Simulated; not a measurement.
# S2ErRb, r2SCAN: a self-consistent calculation at fixed positions

Program: an electronic-structure code (development build), plane waves with its own PAW datasets. The cell is a crystal's, with a point defect. It was generated, and needn't be a real material.

## Input

Lengths are in Å, energies in eV and positions fractional. Keys for the starting density, mixing and convergence are left out.

```yaml
crystal:
  lattice:
    - [3.856261, 0.002271, -0.079225]
    - [-1.926164, 3.364229, 0.005299]
    - [-0.150879, -2.318374, 7.39001]
  atoms:
    - { symbol: S, position: [0.436713, 0.981437, 0.491074] }
    - { symbol: Er, position: [0.249836, 0.417075, 0.674457] }
    - { symbol: S, position: [0.752786, 0.517082, 0.27146] }
    - { symbol: Rb, position: [0.011138, 0.017192, 0.982232] }
kpoints:
  mp_grid: { grid: [6, 6, 3], shift: [0.0, 0.5, 0.5] }
magnetization:
  spin_polarized: false
scf:
  occupations: { method: fermi_dirac, width: 0.0184 }
  lower_state_search: standard
hamiltonian:
  pseudopotentials: { kind: paw }
  xc: r2scan
basis:
  ecutwfc: 500
```

## Result

- Free energy: -17186.0438 eV per cell, -4296.5109 eV per atom (its zero depends on the PAW datasets)
- Energy extrapolated to zero smearing: -17186.0289 eV per cell
- Valence electrons: 43
- k-points at the start of the run: 54
- Spin: not polarised

Electrons near each atom are the smooth valence density's integral over a sphere (radii in Å: S 1.32, Er 1.40, Rb 1.40). The spheres may overlap, only waves up to 11 Å⁻¹ are summed, and the values aren't ionic charges.

| Atom | Electrons |
|---|---|
| S 1 | 5.43 |
| Er 2 | 20.25 |
| S 3 | 5.18 |
| Rb 4 | 7.57 |

Long-wave Fourier components of the smooth valence density, as the integral over the cell of the density times exp(-iG·r), in electrons:

| h k l | d, Å | Re | Im |
|---|---|---|---|
| 0 0 1 | 7.361 | -7.66 | 13.1 |
| 0 0 2 | 3.681 | -4.59 | -11.2 |
| 0 1 -1 | 3.337 | 0.77 | 11.1 |
| 1 -1 0 | 3.318 | 9.59 | 9.55 |
| 1 0 0 | 3.285 | 1.76 | -13.7 |
| 1 0 -1 | 3.243 | -9.29 | 6.97 |
| 0 1 0 | 3.201 | -8.69 | -7.51 |
| 1 -1 1 | 3.178 | -10.8 | 2.33 |
| 0 1 -2 | 2.900 | 21.6 | -6.77 |
| 1 -1 -1 | 2.893 | 16.3 | -11.0 |
| 1 0 1 | 2.805 | 20.8 | 7.23 |
| 1 0 -2 | 2.727 | 13.1 | 4.11 |
| 0 1 1 | 2.651 | 13.1 | -5.52 |
| 1 -1 2 | 2.634 | 7.25 | -9.95 |

This state isn't known to be the ground state. Spin polarisation was switched off, and a magnetic state may lie much lower.
